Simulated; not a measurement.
# Cs2Y2Cd2Se6, PBE with spin-orbit coupling: a self-consistent calculation at fixed positions

Program: an electronic-structure code (development build), plane waves with its own PAW datasets. The cell is strained, with displaced atoms. It was generated, and needn't be a real material.

## Input

Lengths are in Å, energies in eV and positions fractional. Keys for the starting density, mixing and convergence are left out.

```yaml
crystal:
  lattice:
    - [4.242825, -0.004228, -0.022726]
    - [2.129302, -7.901842, 0.006442]
    - [0.059321, 0.024906, -11.085089]
  atoms:
    - { symbol: Cs, position: [0.74922, 0.50764, 0.751013] }
    - { symbol: Cs, position: [0.264362, 0.502612, 0.239048] }
    - { symbol: "Y", position: [0.023793, 0.989739, 0.0023] }
    - { symbol: "Y", position: [0.007194, 0.00793, 0.508079] }
    - { symbol: Cd, position: [0.470459, 0.092527, 0.735886] }
    - { symbol: Cd, position: [0.508072, 0.908923, 0.253379] }
    - { symbol: Se, position: [0.374425, 0.248858, 0.957859] }
    - { symbol: Se, position: [0.64294, 0.757412, 0.45476] }
    - { symbol: Se, position: [0.599832, 0.780277, 0.064509] }
    - { symbol: Se, position: [0.400239, 0.234968, 0.551518] }
    - { symbol: Se, position: [0.97104, 0.892108, 0.759256] }
    - { symbol: Se, position: [0.963522, 0.118105, 0.261584] }
kpoints:
  mp_grid: { grid: [5, 3, 2], shift: [0.0, 0.0, 0.5] }
magnetization:
  noncollinear: true
  spin_orbit: true
scf:
  occupations: { method: gaussian, width: 0.1489 }
hamiltonian:
  pseudopotentials: { kind: paw_fr }
  xc: pbe
basis:
  ecutwfc: 420
```

## Result

- Free energy: -68393.3697 eV per cell, -5699.4475 eV per atom (its zero depends on the PAW datasets)
- Energy extrapolated to zero smearing: -68393.3697 eV per cell
- Valence electrons: 176
- k-points at the start of the run: 15
- Spin: spinor wavefunctions, with every site's spin moment under 0.01 μB

Electrons near each atom are the smooth valence density's integral over a sphere (radii in Å: Cs 1.40, Y 1.40, Cd 1.40, Se 1.40). The spheres may overlap, only waves up to 11 Å⁻¹ are summed, and the values aren't ionic charges.

| Atom | Electrons |
|---|---|
| Cs 1 | 6.70 |
| Cs 2 | 6.71 |
| Y 3 | 8.80 |
| Y 4 | 8.80 |
| Cd 5 | 19.04 |
| Cd 6 | 19.03 |
| Se 7 | 15.02 |
| Se 8 | 15.07 |
| Se 9 | 15.29 |
| Se 10 | 15.23 |
| Se 11 | 15.23 |
| Se 12 | 15.13 |

Long-wave Fourier components of the smooth valence density, as its integral over the cell times exp(-iG·r), in electrons:

| h k l | d, Å | Re | Im |
|---|---|---|---|
| 0 0 1 | 11.085 | -2.09 | -1.17 |
| 0 1 0 | 7.900 | 63.4 | -0.52 |
| 0 1 -1 | 6.447 | -20.3 | 1.74 |
| 0 1 1 | 6.419 | 17.1 | 1.64 |
| 0 0 2 | 5.542 | -13.0 | -4.48 |
| 0 1 -2 | 4.547 | -18.1 | 0.23 |
| 0 1 2 | 4.527 | -19.3 | -3.20 |
| 1 1 0 | 4.100 | -32.2 | 2.70 |
| 1 0 0 | 4.095 | -30.9 | 2.76 |
| 0 2 0 | 3.950 | -10.6 | 2.57 |
| 1 1 1 | 3.857 | -29.3 | -2.82 |
| 1 0 1 | 3.856 | 6.29 | -3.39 |
| 1 1 -1 | 3.834 | 32.9 | 2.14 |
| 1 0 -1 | 3.827 | -4.99 | -6.78 |

This state isn't known to be the ground state.
